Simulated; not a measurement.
# Mn2Ir2, r2SCAN: a self-consistent calculation at fixed positions

Program: an electronic-structure code (development build), plane waves with its own PAW datasets. The cell matches entry 1537920 of the Crystallography Open Database, at 1.027 times its volume per atom.

## Input

Lengths are in Å, energies in eV and positions fractional. Keys for the starting density, mixing and convergence are left out.

```yaml
crystal:
  lattice:
    - [3.889702, 0.0, 0.0]
    - [0.0, 3.889702, 0.0]
    - [0.0, 0.0, 3.675794]
  atoms:
    - { symbol: Mn, position: [0.0, 0.5, 0.5] }
    - { symbol: Mn, position: [0.5, 0.0, 0.5] }
    - { symbol: Ir, position: [0.0, 0.0, 0.0] }
    - { symbol: Ir, position: [0.5, 0.5, 0.0] }
kpoints:
  mp_grid: { grid: [5, 5, 5], shift: [0.5, 0.5, 0.5] }
magnetization:
  spin_polarized: false
scf:
  occupations: { method: gaussian, width: 0.05 }
  lower_state_search: "off"
hamiltonian:
  pseudopotentials: { kind: paw }
  xc: r2scan
basis:
  ecutwfc: 500
```

## Result

- Free energy: -31704.1887 eV per cell, -7926.0472 eV per atom (its zero depends on the PAW datasets)
- Energy extrapolated to zero smearing: -31704.1817 eV per cell
- Valence electrons: 64
- k-points at the start of the run: 18
- Spin: not polarised

Electrons near each atom are the smooth valence density's integral over a sphere (radii in Å: Mn 1.40, Ir 1.40). The spheres may overlap, only waves up to 11 Å⁻¹ are summed, and the values aren't ionic charges.

| Atom | Electrons |
|---|---|
| Mn 1 | 14.69 |
| Mn 2 | 14.69 |
| Ir 3 | 16.06 |
| Ir 4 | 16.06 |

Long-wave Fourier components of the smooth valence density, as its integral over the cell times exp(-iG·r), in electrons:

| h k l | d, Å | Re | Im |
|---|---|---|---|
| 0 0 1 | 3.676 | 0.31 | 0.00 |
| 1 1 0 | 2.750 | -1.49 | 0.00 |
| 1 -1 0 | 2.750 | -1.49 | 0.00 |
| 1 1 1 | 2.202 | 29.6 | 0.00 |
| 1 1 -1 | 2.202 | 29.6 | 0.00 |
| 1 -1 1 | 2.202 | 29.6 | 0.00 |
| 1 -1 -1 | 2.202 | 29.6 | 0.00 |
| 0 2 0 | 1.945 | 25.1 | 0.00 |
| 2 0 0 | 1.945 | 25.1 | 0.00 |
| 0 0 2 | 1.838 | 23.1 | 0.00 |
| 0 2 1 | 1.719 | -4.23 | 0.00 |
| 0 2 -1 | 1.719 | -4.23 | 0.00 |
| 2 0 1 | 1.719 | -4.23 | 0.00 |
| 2 0 -1 | 1.719 | -4.23 | 0.00 |

This state isn't known to be the ground state.
